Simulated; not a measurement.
# Er2Cs2Se6Zn2, PBE: a self-consistent calculation at fixed positions

Program: an electronic-structure code (development build), plane waves with its own PAW datasets. The cell is strained, with displaced atoms. It was generated, and needn't be a real material.

## Input

Lengths are in Å, energies in eV and positions fractional. Keys for the starting density, mixing and convergence are left out.

```yaml
crystal:
  lattice:
    - [4.213636, 0.030596, -0.008606]
    - [2.048043, -7.870051, -0.029251]
    - [0.022698, -0.034252, -11.142721]
  atoms:
    - { symbol: Er, position: [0.978935, 0.017576, 0.996592] }
    - { symbol: Er, position: [0.047023, 0.988625, 0.498243] }
    - { symbol: Cs, position: [0.768006, 0.511662, 0.737927] }
    - { symbol: Cs, position: [0.265031, 0.485585, 0.251064] }
    - { symbol: Se, position: [0.374377, 0.248657, 0.949277] }
    - { symbol: Se, position: [0.602552, 0.769718, 0.435718] }
    - { symbol: Se, position: [0.617622, 0.784339, 0.049568] }
    - { symbol: Se, position: [0.351194, 0.234808, 0.565342] }
    - { symbol: Se, position: [0.068502, 0.898194, 0.745497] }
    - { symbol: Se, position: [0.953332, 0.127436, 0.239537] }
    - { symbol: Zn, position: [0.448485, 0.072796, 0.746162] }
    - { symbol: Zn, position: [0.55297, 0.931168, 0.248529] }
kpoints:
  mp_grid: { grid: [5, 3, 2], shift: [0.5, 0.5, 0.0] }
magnetization:
  spin_polarized: false
scf:
  occupations: { method: fermi_dirac }
  lower_state_search: "off"
hamiltonian:
  pseudopotentials: { kind: paw }
  xc: pbe
basis:
  ecutwfc: 420
```

## Result

- Free energy: -74981.4459 eV per cell, -6248.4538 eV per atom (its zero depends on the PAW datasets)
- Energy extrapolated to zero smearing: -74980.8394 eV per cell
- Valence electrons: 182
- k-points at the start of the run: 16
- Spin: not polarised

Electrons near each atom are the smooth valence density's integral over a sphere (radii in Å: Er 1.40, Cs 1.40, Se 1.40, Zn 1.40). The spheres may overlap, only waves up to 11 Å⁻¹ are summed, and the values aren't ionic charges.

| Atom | Electrons |
|---|---|
| Er 1 | 19.95 |
| Er 2 | 19.96 |
| Cs 3 | 6.70 |
| Cs 4 | 6.70 |
| Se 5 | 15.02 |
| Se 6 | 15.12 |
| Se 7 | 15.04 |
| Se 8 | 15.09 |
| Se 9 | 15.13 |
| Se 10 | 15.07 |
| Zn 11 | 11.31 |
| Zn 12 | 11.25 |

Long-wave Fourier components of the smooth valence density, as its integral over the cell times exp(-iG·r), in electrons:

| h k l | d, Å | Re | Im |
|---|---|---|---|
| 0 0 1 | 11.143 | 0.76 | 0.42 |
| 0 1 0 | 7.885 | 75.1 | -3.42 |
| 0 1 1 | 6.455 | 10.5 | -4.06 |
| 0 1 -1 | 6.417 | -8.82 | -5.20 |
| 0 0 2 | 5.571 | 18.6 | -2.98 |
| 0 1 2 | 4.564 | 7.79 | -0.79 |
| 0 1 -2 | 4.537 | 17.0 | 3.07 |
| 1 0 0 | 4.085 | 2.48 | -7.42 |
| 1 1 0 | 4.056 | -2.27 | -7.67 |
| 0 2 0 | 3.942 | 8.23 | 3.83 |
| 1 0 1 | 3.839 | 18.4 | 10.7 |
| 1 0 -1 | 3.833 | -18.4 | 7.60 |
| 1 1 1 | 3.818 | -12.6 | 7.81 |
| 1 1 -1 | 3.804 | 13.8 | 7.47 |

This state isn't known to be the ground state.
